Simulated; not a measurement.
# Te6Ta6Ag, r2SCAN: a self-consistent calculation at fixed positions

Program: an electronic-structure code (development build), plane waves with its own PAW datasets. The cell is a known structure type with other elements put in, at an estimated volume. It was generated, and needn't be a real material.

## Input

Lengths are in Å, energies in eV and positions fractional. Keys for the starting density, mixing and convergence are left out.

```yaml
crystal:
  lattice:
    - [0.0, 4.588221, 0.0]
    - [8.73113, -2.294111, 0.0]
    - [4.394035, 0.0, -8.009263]
  atoms:
    - { symbol: Te, position: [0.88622, 0.77244, 0.64195] }
    - { symbol: Te, position: [0.11378, 0.22756, 0.35805] }
    - { symbol: Ta, position: [0.71559, 0.43118, 0.6898] }
    - { symbol: Ta, position: [0.28441, 0.56882, 0.3102] }
    - { symbol: Ag, position: [0.0, 0.0, 0.0] }
    - { symbol: Ta, position: [0.84841, 0.69682, 0.37681] }
    - { symbol: Ta, position: [0.15159, 0.30318, 0.62319] }
    - { symbol: Te, position: [0.81636, 0.63272, 0.09872] }
    - { symbol: Te, position: [0.18364, 0.36728, 0.90128] }
    - { symbol: Te, position: [0.53957, 0.07914, 0.74738] }
    - { symbol: Te, position: [0.46043, 0.92086, 0.25262] }
    - { symbol: Ta, position: [0.68426, 0.36852, 0.4315] }
    - { symbol: Ta, position: [0.31574, 0.63148, 0.5685] }
kpoints:
  mp_grid: { grid: [4, 3, 3], shift: [0.0, 0.5, 0.5] }
magnetization:
  spin_polarized: false
scf:
  occupations: { method: methfessel_paxton, width: 0.2052 }
  lower_state_search: "off"
hamiltonian:
  pseudopotentials: { kind: paw }
  xc: r2scan
basis:
  ecutwfc: 500
```

## Result

- Free energy: -109238.8996 eV per cell, -8402.9923 eV per atom (its zero depends on the PAW datasets)
- Energy extrapolated to zero smearing: -109238.9029 eV per cell
- Valence electrons: 193
- k-points at the start of the run: 19
- Spin: not polarised

Electrons near each atom are the smooth valence density's integral over a sphere (radii in Å: Te 1.40, Ta 1.40, Ag 1.40). The spheres may overlap, only waves up to 11 Å⁻¹ are summed, and the values aren't ionic charges.

| Atom | Electrons |
|---|---|
| Te 1 | 14.26 |
| Te 2 | 14.26 |
| Ta 3 | 11.65 |
| Ta 4 | 11.65 |
| Ag 5 | 17.99 |
| Ta 6 | 11.68 |
| Ta 7 | 11.68 |
| Te 8 | 14.25 |
| Te 9 | 14.25 |
| Te 10 | 14.25 |
| Te 11 | 14.25 |
| Ta 12 | 11.68 |
| Ta 13 | 11.68 |

Long-wave Fourier components of the smooth valence density, as its integral over the cell times exp(-iG·r), in electrons:

| h k l | d, Å | Re | Im |
|---|---|---|---|
| 0 0 1 | 8.009 | -23.9 | 0.00 |
| 0 1 1 | 7.678 | 47.4 | 0.00 |
| 0 1 0 | 7.655 | -16.6 | 0.00 |
| 0 1 2 | 4.562 | 19.6 | 0.00 |
| 0 1 -1 | 4.548 | 4.98 | 0.00 |
| 1 0 0 | 4.395 | 19.4 | 0.00 |
| 1 -1 0 | 4.395 | 19.4 | 0.00 |
| 0 2 1 | 4.365 | 22.5 | 0.00 |
| 1 0 1 | 4.099 | 8.08 | 0.00 |
| 1 -1 -1 | 4.099 | 8.08 | 0.00 |
| 0 0 2 | 4.005 | -6.08 | 0.00 |
| 0 2 2 | 3.839 | -11.7 | 0.00 |
| 0 2 0 | 3.827 | -0.25 | 0.00 |
| 1 0 -1 | 3.647 | 16.1 | 0.00 |

This state isn't known to be the ground state.
